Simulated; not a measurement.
# CaMg2As2, LDA with spin-orbit coupling: a self-consistent calculation at fixed positions

Program: an electronic-structure code (development build), plane waves with its own PAW datasets. The cell is strained, with displaced atoms. It was generated, and needn't be a real material.

## Input

Lengths are in Å, energies in eV and positions fractional. Keys for the starting density, mixing and convergence are left out.

```yaml
crystal:
  lattice:
    - [2.166547, 3.690874, -0.013684]
    - [-2.187829, 3.703161, -0.017652]
    - [0.006518, -0.029722, 7.283691]
  atoms:
    - { symbol: Ca, position: [0.022879, 0.020256, 0.999812] }
    - { symbol: Mg, position: [0.327229, 0.323796, 0.619346] }
    - { symbol: Mg, position: [0.696652, 0.631114, 0.368158] }
    - { symbol: As, position: [0.349084, 0.303842, 0.24599] }
    - { symbol: As, position: [0.700728, 0.65139, 0.742768] }
kpoints:
  mp_grid: { grid: [5, 5, 3], shift: [0.0, 0.0, 0.5] }
magnetization:
  noncollinear: true
  spin_orbit: true
scf:
  occupations: { method: fermi_dirac }
hamiltonian:
  pseudopotentials: { kind: paw_fr }
  xc: lda
basis:
  ecutwfc: 420
```

## Result

- Free energy: -15128.2356 eV per cell, -3025.6471 eV per atom (its zero depends on the PAW datasets)
- Energy extrapolated to zero smearing: -15128.2354 eV per cell
- Valence electrons: 60
- k-points at the start of the run: 38
- Spin: spinor wavefunctions, with every site's spin moment under 0.01 μB

Electrons near each atom are the smooth valence density's integral over a sphere (radii in Å: Ca 1.40, Mg 1.40, As 1.40). The spheres may overlap, only waves up to 11 Å⁻¹ are summed, and the values aren't ionic charges.

| Atom | Electrons |
|---|---|
| Ca 1 | 8.42 |
| Mg 2 | 9.05 |
| Mg 3 | 9.04 |
| As 4 | 14.23 |
| As 5 | 14.20 |

Long-wave Fourier components of the smooth valence density, as the integral over the cell of the density times exp(-iG·r), in electrons:

| h k l | d, Å | Re | Im |
|---|---|---|---|
| 0 0 1 | 7.284 | -4.48 | -0.49 |
| 0 1 0 | 3.761 | -12.8 | -3.60 |
| 1 0 0 | 3.743 | -9.89 | 1.14 |
| 1 1 0 | 3.697 | -15.3 | -2.08 |
| 0 0 2 | 3.642 | -16.4 | -1.61 |
| 0 1 -1 | 3.350 | 22.7 | 0.98 |
| 0 1 1 | 3.334 | 1.52 | -1.51 |
| 1 0 -1 | 3.333 | 19.7 | -3.98 |
| 1 0 1 | 3.325 | 0.65 | 0.97 |
| 1 1 -1 | 3.308 | 2.87 | -0.36 |
| 1 1 1 | 3.285 | 19.9 | -1.62 |
| 0 1 -2 | 2.624 | 24.0 | 0.65 |
| 1 0 -2 | 2.614 | 24.6 | -4.33 |
| 0 1 2 | 2.609 | 2.83 | -1.16 |

This state isn't known to be the ground state.
